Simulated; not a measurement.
# Rb2SbAgCl6, r2SCAN: a self-consistent calculation at fixed positions

Program: an electronic-structure code (development build), plane waves with its own PAW datasets. The cell is a known structure type with other elements put in, then strained and with its atoms displaced. It was generated, and needn't be a real material.

## Input

Lengths are in Å, energies in eV and positions fractional. Keys for the starting density, mixing and convergence are left out.

```yaml
crystal:
  lattice:
    - [0.026629, 5.39158, 5.44513]
    - [5.370481, 0.04577, 5.425989]
    - [5.410126, 5.412085, 0.006125]
  atoms:
    - { symbol: Rb, position: [0.259677, 0.255704, 0.217754] }
    - { symbol: Rb, position: [0.765743, 0.750569, 0.776999] }
    - { symbol: Sb, position: [0.990886, 0.981744, 0.009806] }
    - { symbol: Ag, position: [0.495645, 0.509156, 0.517598] }
    - { symbol: Cl, position: [0.74424, 0.257806, 0.240346] }
    - { symbol: Cl, position: [0.236952, 0.755473, 0.260123] }
    - { symbol: Cl, position: [0.234816, 0.769994, 0.768153] }
    - { symbol: Cl, position: [0.748535, 0.267372, 0.756782] }
    - { symbol: Cl, position: [0.286276, 0.242336, 0.731873] }
    - { symbol: Cl, position: [0.767345, 0.755475, 0.250282] }
kpoints:
  mp_grid: { grid: [3, 3, 3], shift: [0.0, 0.5, 0.0] }
magnetization:
  spin_polarized: false
scf:
  occupations: { method: fermi_dirac }
  lower_state_search: "off"
hamiltonian:
  pseudopotentials: { kind: paw }
  xc: r2scan
basis:
  ecutwfc: 500
```

## Result

- Free energy: -27174.4047 eV per cell, -2717.4405 eV per atom (its zero depends on the PAW datasets)
- Energy extrapolated to zero smearing: -27174.4046 eV per cell
- Valence electrons: 94
- k-points at the start of the run: 14
- Spin: not polarised

Electrons near each atom are the smooth valence density's integral over a sphere (radii in Å: Rb 1.40, Sb 1.40, Ag 1.40, Cl 1.28). The spheres may overlap, only waves up to 11 Å⁻¹ are summed, and the values aren't ionic charges.

| Atom | Electrons |
|---|---|
| Rb 1 | 7.42 |
| Rb 2 | 7.42 |
| Sb 3 | 12.85 |
| Ag 4 | 17.87 |
| Cl 5 | 6.20 |
| Cl 6 | 6.20 |
| Cl 7 | 6.26 |
| Cl 8 | 6.22 |
| Cl 9 | 6.20 |
| Cl 10 | 6.24 |

Long-wave Fourier components of the smooth valence density, as its integral over the cell times exp(-iG·r), in electrons:

| h k l | d, Å | Re | Im |
|---|---|---|---|
| 1 1 1 | 6.261 | -4.52 | 3.57 |
| 0 0 1 | 6.252 | -1.38 | 1.13 |
| 1 0 0 | 6.220 | -4.01 | 0.35 |
| 0 1 0 | 6.190 | -4.12 | 2.18 |
| 1 1 0 | 5.432 | 26.7 | 4.22 |
| 1 0 1 | 5.379 | 26.8 | -1.34 |
| 0 1 1 | 5.377 | 26.6 | -1.49 |
| 2 1 1 | 3.831 | 26.0 | 1.36 |
| 1 1 2 | 3.826 | 25.2 | -2.35 |
| 1 0 -1 | 3.826 | 26.1 | 4.34 |
| 1 2 1 | 3.817 | 25.5 | -0.93 |
| 0 1 -1 | 3.813 | 25.8 | 2.26 |
| 1 -1 0 | 3.779 | 25.9 | -4.07 |
| 2 2 1 | 3.276 | -0.81 | 4.45 |

This state isn't known to be the ground state.
